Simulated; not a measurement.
# Sc2Cd6, a composed functional: a self-consistent calculation at fixed positions

Program: an electronic-structure code (development build), plane waves with its own PAW datasets. The cell matches entry 1525206 of the Crystallography Open Database, at 1.002 times its volume per atom.

## Input

Lengths are in Å, energies in eV and positions fractional. Keys for the starting density, mixing and convergence are left out.

```yaml
crystal:
  lattice:
    - [3.16676, 5.484989, 0.0]
    - [-3.16676, 5.484989, 0.0]
    - [0.0, 0.0, 4.855699]
  atoms:
    - { symbol: Sc, position: [0.3333, 0.3334, 0.25] }
    - { symbol: Sc, position: [0.6666, 0.6667, 0.75] }
    - { symbol: Cd, position: [0.833, 0.833, 0.25] }
    - { symbol: Cd, position: [0.167, 0.666, 0.75] }
    - { symbol: Cd, position: [0.334, 0.833, 0.25] }
    - { symbol: Cd, position: [0.167, 0.167, 0.75] }
    - { symbol: Cd, position: [0.833, 0.334, 0.25] }
    - { symbol: Cd, position: [0.666, 0.167, 0.75] }
kpoints:
  mp_grid: { grid: [4, 4, 4], shift: [0.0, 0.0, 0.5] }
magnetization:
  spin_polarized: false
scf:
  occupations: { method: fermi_dirac, width: 0.0185 }
  lower_state_search: "off"
hamiltonian:
  pseudopotentials: { kind: paw }
  xc: { exchange: { slater: 0.24, b88: 0.76 }, correlation: vwn5 }
basis:
  ecutwfc: 420
```

## Result

- Free energy: -53960.0748 eV per cell, -6745.0093 eV per atom (its zero depends on the PAW datasets)
- Energy extrapolated to zero smearing: -53960.0679 eV per cell
- Valence electrons: 142
- k-points at the start of the run: 14
- Spin: not polarised

Electrons near each atom are the smooth valence density's integral over a sphere (radii in Å: Sc 1.40, Cd 1.40). The spheres may overlap, only waves up to 11 Å⁻¹ are summed, and the values aren't ionic charges.

| Atom | Electrons |
|---|---|
| Sc 1 | 9.49 |
| Sc 2 | 9.49 |
| Cd 3 | 18.86 |
| Cd 4 | 18.86 |
| Cd 5 | 18.86 |
| Cd 6 | 18.86 |
| Cd 7 | 18.86 |
| Cd 8 | 18.86 |

Long-wave Fourier components of the smooth valence density, as its integral over the cell times exp(-iG·r), in electrons:

| h k l | d, Å | Re | Im |
|---|---|---|---|
| 0 1 0 | 5.485 | 8.22 | 0.00 |
| 1 0 0 | 5.485 | 8.22 | 0.00 |
| 1 1 0 | 5.485 | 8.23 | 0.00 |
| 0 1 1 | 3.636 | 13.6 | 0.00 |
| 0 1 -1 | 3.636 | -13.6 | 0.00 |
| 1 0 1 | 3.636 | 13.6 | 0.00 |
| 1 0 -1 | 3.636 | -13.6 | 0.00 |
| 1 1 1 | 3.636 | -13.6 | 0.00 |
| 1 1 -1 | 3.636 | 13.6 | 0.00 |
| 1 -1 0 | 3.167 | -14.9 | 0.01 |
| 1 2 0 | 3.167 | -14.9 | 0.00 |
| 2 1 0 | 3.167 | -14.9 | 0.00 |
| 0 2 0 | 2.743 | -43.7 | 0.00 |
| 2 0 0 | 2.743 | -43.7 | 0.00 |

This state isn't known to be the ground state.
